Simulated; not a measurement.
# Se6Ir4, r2SCAN: a self-consistent calculation at fixed positions

Program: an electronic-structure code (development build), plane waves with its own PAW datasets. The cell is a known structure type with other elements put in, then strained and with its atoms displaced. It was generated, and needn't be a real material.

## Input

Lengths are in Å, energies in eV and positions fractional. Keys for the starting density, mixing and convergence are left out.

```yaml
crystal:
  lattice:
    - [-6.483632, 0.02289, 0.03413]
    - [2.038213, -6.102931, 0.048111]
    - [3.211965, -0.065488, 5.575322]
  atoms:
    - { symbol: Se, position: [0.897401, 0.895635, 0.519839] }
    - { symbol: Se, position: [0.38518, 0.38847, 0.486818] }
    - { symbol: Se, position: [0.587299, 0.884631, 0.834655] }
    - { symbol: Se, position: [0.754098, 0.403372, 0.165607] }
    - { symbol: Ir, position: [0.271561, 0.006246, 0.491054] }
    - { symbol: Ir, position: [0.790083, 0.497273, 0.514544] }
    - { symbol: Ir, position: [0.575471, 0.004182, 0.148933] }
    - { symbol: Ir, position: [0.420431, 0.501674, 0.833477] }
    - { symbol: Se, position: [0.217425, 0.864028, 0.158462] }
    - { symbol: Se, position: [0.049448, 0.362703, 0.843234] }
kpoints:
  mp_grid: { grid: [4, 3, 3], shift: [0.5, 0.0, 0.0] }
magnetization:
  spin_polarized: true
  magnetic_field: 153.56
scf:
  occupations: { method: fermi_dirac }
hamiltonian:
  pseudopotentials: { kind: paw }
  xc: r2scan
basis:
  ecutwfc: 500
```

## Result

- Free energy: -80662.5850 eV per cell, -8066.2585 eV per atom (its zero depends on the PAW datasets)
- Energy extrapolated to zero smearing: -80662.4842 eV per cell
- Valence electrons: 164
- k-points at the start of the run: 18
- Spin: collinear
- Total spin moment of the cell: about 0.1 μB

Electrons near each atom are the smooth valence density's integral over a sphere (radii in Å: Se 1.40, Ir 1.40). The spheres may overlap, only waves up to 11 Å⁻¹ are summed, and the values aren't ionic charges. The spin moments are the program's own, from other spheres that don't overlap.

| Atom | Electrons | Spin moment, μB |
|---|---|---|
| Se 1 | 15.24 | 0.00 |
| Se 2 | 15.41 | 0.00 |
| Se 3 | 15.43 | 0.00 |
| Se 4 | 15.41 | 0.00 |
| Ir 5 | 16.19 | 0.01 |
| Ir 6 | 16.28 | 0.01 |
| Ir 7 | 16.20 | 0.01 |
| Ir 8 | 16.23 | 0.01 |
| Se 9 | 15.40 | 0.00 |
| Se 10 | 15.45 | 0.00 |

Long-wave Fourier components of the smooth valence density, as its integral over the cell times exp(-iG·r), in electrons:

| h k l | d, Å | Re | Im |
|---|---|---|---|
| 0 1 0 | 6.095 | -0.55 | -0.32 |
| 0 0 1 | 5.591 | -11.2 | 1.86 |
| 1 0 0 | 5.421 | -18.2 | 1.76 |
| 1 0 -1 | 5.347 | -17.9 | 2.34 |
| 1 -1 -1 | 4.755 | 3.79 | 8.84 |
| 1 -1 0 | 4.745 | -3.66 | -10.2 |
| 0 1 1 | 4.160 | 0.94 | -16.1 |
| 0 1 -1 | 4.081 | -0.26 | 18.9 |
| 1 1 0 | 3.592 | -4.62 | -12.5 |
| 1 1 -1 | 3.545 | 3.00 | 8.37 |
| 1 0 1 | 3.210 | -5.94 | 2.22 |
| 2 -1 -1 | 3.183 | 0.11 | 3.28 |
| 1 0 -2 | 3.164 | -4.29 | 1.63 |
| 2 0 -1 | 3.071 | 21.1 | -69.8 |

This state isn't known to be the ground state.
